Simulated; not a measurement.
# Ir2CBCe, PBE: a self-consistent calculation at fixed positions

Program: an electronic-structure code (development build), plane waves with its own PAW datasets. The cell is a crystal's, with a point defect. It was generated, and needn't be a real material.

## Input

Lengths are in Å, energies in eV and positions fractional. Keys for the starting density, mixing and convergence are left out.

```yaml
crystal:
  lattice:
    - [-0.011211, 3.864257, 0.007863]
    - [3.854633, -0.011211, -0.010075]
    - [1.935266, 1.915944, -5.173594]
  atoms:
    - { symbol: Ir, position: [0.742911, 0.240833, 0.500732] }
    - { symbol: Ir, position: [0.25775, 0.757424, 0.498616] }
    - { symbol: C, position: [0.967054, 0.012789, 0.015744] }
    - { symbol: B, position: [0.155918, 0.144994, 0.70261] }
    - { symbol: Ce, position: [0.513141, 0.475022, 0.002714] }
kpoints:
  mp_grid: { grid: [5, 5, 4], shift: [0.5, 0.5, 0.0] }
magnetization:
  spin_polarized: false
scf:
  occupations: { method: fermi_dirac }
  lower_state_search: "off"
hamiltonian:
  pseudopotentials: { kind: paw }
  xc: pbe
basis:
  ecutwfc: 420
```

## Result

- Free energy: -30852.7597 eV per cell, -6170.5519 eV per atom (its zero depends on the PAW datasets)
- Energy extrapolated to zero smearing: -30852.6809 eV per cell
- Valence electrons: 53
- k-points at the start of the run: 51
- Spin: not polarised

Electrons near each atom are the smooth valence density's integral over a sphere (radii in Å: Ir 1.40, C 1.06, B 1.15, Ce 1.40). The spheres may overlap, only waves up to 11 Å⁻¹ are summed, and the values aren't ionic charges.

| Atom | Electrons |
|---|---|
| Ir 1 | 16.06 |
| Ir 2 | 16.06 |
| C 3 | 3.61 |
| B 4 | 3.31 |
| Ce 5 | 9.32 |

Long-wave Fourier components of the smooth valence density, as its integral over the cell times exp(-iG·r), in electrons:

| h k l | d, Å | Re | Im |
|---|---|---|---|
| 0 0 1 | 5.172 | -17.0 | 1.67 |
| 1 0 0 | 3.625 | -3.36 | -0.29 |
| 0 1 1 | 3.618 | -3.24 | -0.01 |
| 1 0 1 | 3.615 | -1.13 | 2.23 |
| 0 1 0 | 3.606 | -0.81 | -2.51 |
| 1 -1 0 | 2.737 | -11.2 | -0.28 |
| 1 1 1 | 2.721 | -10.8 | 0.15 |
| 0 0 2 | 2.586 | 21.1 | -1.15 |
| 1 0 -1 | 2.578 | -1.56 | 0.56 |
| 0 1 2 | 2.577 | -1.76 | -0.67 |
| 1 0 2 | 2.568 | -2.84 | 0.79 |
| 0 1 -1 | 2.563 | -3.24 | -0.90 |
| 1 -1 -1 | 2.426 | 19.5 | -0.87 |
| 1 -1 1 | 2.413 | 19.6 | 0.38 |

This state isn't known to be the ground state.
